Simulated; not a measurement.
# Lu2Ru4, r2SCAN: a self-consistent calculation at fixed positions

Program: an electronic-structure code (development build), plane waves with its own PAW datasets. The cell is a known structure type with other elements put in, at an estimated volume. It was generated, and needn't be a real material.

## Input

Lengths are in Å, energies in eV and positions fractional. Keys for the starting density, mixing and convergence are left out.

```yaml
crystal:
  lattice:
    - [0.0, 3.679424, 3.679424]
    - [3.679424, 0.0, 3.679424]
    - [3.679424, 3.679424, 0.0]
  atoms:
    - { symbol: Lu, position: [0.0, 0.0, 0.0] }
    - { symbol: Lu, position: [0.25, 0.25, 0.25] }
    - { symbol: Ru, position: [0.625, 0.625, 0.625] }
    - { symbol: Ru, position: [0.125, 0.625, 0.625] }
    - { symbol: Ru, position: [0.625, 0.625, 0.125] }
    - { symbol: Ru, position: [0.625, 0.125, 0.625] }
kpoints:
  mp_grid: { grid: [4, 4, 4], shift: [0.0, 0.0, 0.0] }
magnetization:
  spin_polarized: false
scf:
  occupations: { method: fermi_dirac, width: 0.0273 }
  lower_state_search: "off"
hamiltonian:
  pseudopotentials: { kind: paw }
  xc: r2scan
basis:
  ecutwfc: 500
```

## Result

- Free energy: -53052.2752 eV per cell, -8842.0459 eV per atom (its zero depends on the PAW datasets)
- Energy extrapolated to zero smearing: -53052.2691 eV per cell
- Valence electrons: 114
- k-points at the start of the run: 8
- Spin: not polarised

Electrons near each atom are the smooth valence density's integral over a sphere (radii in Å: Lu 1.40, Ru 1.40). The spheres may overlap, only waves up to 11 Å⁻¹ are summed, and the values aren't ionic charges.

| Atom | Electrons |
|---|---|
| Lu 1 | 23.03 |
| Lu 2 | 23.03 |
| Ru 3 | 15.43 |
| Ru 4 | 15.43 |
| Ru 5 | 15.43 |
| Ru 6 | 15.43 |

Long-wave Fourier components of the smooth valence density, as the integral over the cell of the density times exp(-iG·r), in electrons:

| h k l | d, Å | Re | Im |
|---|---|---|---|
| 0 0 1 | 4.249 | 2.89 | -2.89 |
| 0 1 0 | 4.249 | 2.89 | -2.89 |
| 1 0 0 | 4.249 | 2.89 | -2.89 |
| 1 1 1 | 4.249 | 2.89 | 2.89 |
| 0 1 -1 | 2.602 | 31.2 | 0.00 |
| 1 0 -1 | 2.602 | 31.2 | 0.00 |
| 1 1 2 | 2.602 | 31.2 | 0.00 |
| 1 2 1 | 2.602 | 31.2 | 0.00 |
| 1 -1 0 | 2.602 | 31.2 | 0.00 |
| 2 1 1 | 2.602 | 31.2 | 0.00 |
| 0 1 2 | 2.219 | 23.5 | 23.5 |
| 0 2 1 | 2.219 | 23.5 | 23.5 |
| 1 0 2 | 2.219 | 23.5 | 23.5 |
| 1 1 -1 | 2.219 | 23.5 | -23.5 |

This state isn't known to be the ground state.
